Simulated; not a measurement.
# F6MoK2, r2SCAN: a self-consistent calculation at fixed positions

Program: an electronic-structure code (development build), plane waves with its own PAW datasets. The cell is a known structure type with other elements put in, at an estimated volume. It was generated, and needn't be a real material.

## Input

Lengths are in Å, energies in eV and positions fractional. Keys for the starting density, mixing and convergence are left out.

```yaml
crystal:
  lattice:
    - [2.93083, 5.076342, 0.0]
    - [-2.93083, 5.076342, 0.0]
    - [0.0, 0.0, 4.597399]
  atoms:
    - { symbol: F, position: [0.1617, 0.6766, 0.7724] }
    - { symbol: F, position: [0.1617, 0.1617, 0.7724] }
    - { symbol: F, position: [0.6766, 0.1617, 0.7724] }
    - { symbol: F, position: [0.8383, 0.3234, 0.2276] }
    - { symbol: F, position: [0.3234, 0.8383, 0.2276] }
    - { symbol: F, position: [0.8383, 0.8383, 0.2276] }
    - { symbol: Mo, position: [0.0, 0.0, 0.0] }
    - { symbol: K, position: [0.3333, 0.3334, 0.3007] }
    - { symbol: K, position: [0.6667, 0.6666, 0.6993] }
kpoints:
  mp_grid: { grid: [4, 4, 4], shift: [0.0, 0.0, 0.5] }
magnetization:
  spin_polarized: false
scf:
  occupations: { method: fermi_dirac }
  lower_state_search: "off"
hamiltonian:
  pseudopotentials: { kind: paw }
  xc: r2scan
basis:
  ecutwfc: 500
```

## Result

- Free energy: -12919.4012 eV per cell, -1435.4890 eV per atom (its zero depends on the PAW datasets)
- Energy extrapolated to zero smearing: -12919.2183 eV per cell
- Valence electrons: 74
- k-points at the start of the run: 20
- Spin: not polarised

Electrons near each atom are the smooth valence density's integral over a sphere (radii in Å: F 0.96, Mo 1.40, K 1.40). The spheres may overlap, only waves up to 11 Å⁻¹ are summed, and the values aren't ionic charges.

| Atom | Electrons |
|---|---|
| F 1 | 6.75 |
| F 2 | 6.75 |
| F 3 | 6.75 |
| F 4 | 6.75 |
| F 5 | 6.75 |
| F 6 | 6.75 |
| Mo 7 | 13.29 |
| K 8 | 7.81 |
| K 9 | 7.81 |

Long-wave Fourier components of the smooth valence density, as its integral over the cell times exp(-iG·r), in electrons:

| h k l | d, Å | Re | Im |
|---|---|---|---|
| 0 1 0 | 5.076 | 11.7 | 0.00 |
| 1 1 0 | 5.076 | 11.7 | 0.00 |
| 1 0 0 | 5.076 | 11.7 | 0.00 |
| 0 0 1 | 4.597 | 11.4 | 0.00 |
| 0 1 1 | 3.408 | 11.2 | 0.00 |
| 0 1 -1 | 3.408 | 11.0 | 0.00 |
| 1 1 1 | 3.408 | 11.0 | 0.00 |
| 1 1 -1 | 3.408 | 11.2 | 0.00 |
| 1 0 1 | 3.408 | 11.2 | 0.00 |
| 1 0 -1 | 3.408 | 11.0 | 0.00 |
| 1 2 0 | 2.931 | 6.47 | 0.00 |
| 1 -1 0 | 2.931 | 6.47 | 0.00 |
| 2 1 0 | 2.931 | 6.47 | 0.00 |
| 0 2 0 | 2.538 | -12.8 | 0.00 |

This state isn't known to be the ground state.
